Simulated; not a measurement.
# Eu2F4, r2SCAN: a self-consistent calculation at fixed positions

Program: an electronic-structure code (development build), plane waves with its own PAW datasets. The cell is a known structure type with other elements put in, at an estimated volume. It was generated, and needn't be a real material.

## Input

Lengths are in Å, energies in eV and positions fractional. Keys for the starting density, mixing and convergence are left out.

```yaml
crystal:
  lattice:
    - [3.01432568, 3.01432568, 0.0]
    - [-3.01432568, 3.01432568, 0.0]
    - [0.0, 0.0, 6.02865137]
  atoms:
    - { symbol: Eu, position: [0.0, 0.0, 0.0], spin: 7.0 }
    - { symbol: Eu, position: [0.5, 0.5, 0.5], spin: 7.0 }
    - { symbol: F, position: [0.5, 0.0, 0.25] }
    - { symbol: F, position: [0.0, 0.5, 0.75] }
    - { symbol: F, position: [0.5, 0.0, 0.75] }
    - { symbol: F, position: [0.0, 0.5, 0.25] }
kpoints:
  mp_grid: { grid: [4, 4, 3], shift: [0.5, 0.5, 0.5] }
magnetization:
  spin_polarized: true
scf:
  occupations: { method: fermi_dirac, width: 0.05 }
hamiltonian:
  pseudopotentials: { kind: paw }
  xc: r2scan
basis:
  ecutwfc: 500
```

## Result

- Free energy: -20812.1396 eV per cell, -3468.6899 eV per atom (its zero depends on the PAW datasets)
- Energy extrapolated to zero smearing: -20812.1394 eV per cell
- Valence electrons: 62
- k-points at the start of the run: 6
- Spin: collinear
- Total spin moment of the cell: about 14.0 μB

Electrons near each atom are the smooth valence density's integral over a sphere (radii in Å: Eu 1.40, F 0.96). The spheres may overlap, only waves up to 11 Å⁻¹ are summed, and the values aren't ionic charges. The spin moments are the program's own, from other spheres that don't overlap.

| Atom | Electrons | Spin moment, μB |
|---|---|---|
| Eu 1 | 14.77 | 6.83 |
| Eu 2 | 14.77 | 6.83 |
| F 3 | 6.72 | -0.01 |
| F 4 | 6.72 | -0.01 |
| F 5 | 6.72 | -0.01 |
| F 6 | 6.72 | -0.01 |

Long-wave Fourier components of the smooth valence density, as its integral over the cell times exp(-iG·r), in electrons:

| h k l | d, Å | Re | Im |
|---|---|---|---|
| 0 1 1 | 3.481 | 22.1 | 0.00 |
| 0 1 -1 | 3.481 | 22.1 | 0.00 |
| 1 0 1 | 3.481 | 22.1 | 0.00 |
| 1 0 -1 | 3.481 | 22.1 | 0.00 |
| 0 0 2 | 3.014 | -2.56 | 0.00 |
| 1 1 0 | 3.014 | -2.56 | 0.00 |
| 1 -1 0 | 3.014 | -2.56 | 0.00 |
| 1 1 2 | 2.131 | 30.6 | 0.00 |
| 1 1 -2 | 2.131 | 30.6 | 0.00 |
| 1 -1 2 | 2.131 | 30.6 | 0.00 |
| 1 -1 -2 | 2.131 | 30.6 | 0.00 |
| 0 2 0 | 2.131 | 30.6 | 0.00 |
| 2 0 0 | 2.131 | 30.6 | 0.00 |
| 0 1 3 | 1.818 | 10.3 | 0.00 |

This state isn't known to be the ground state.
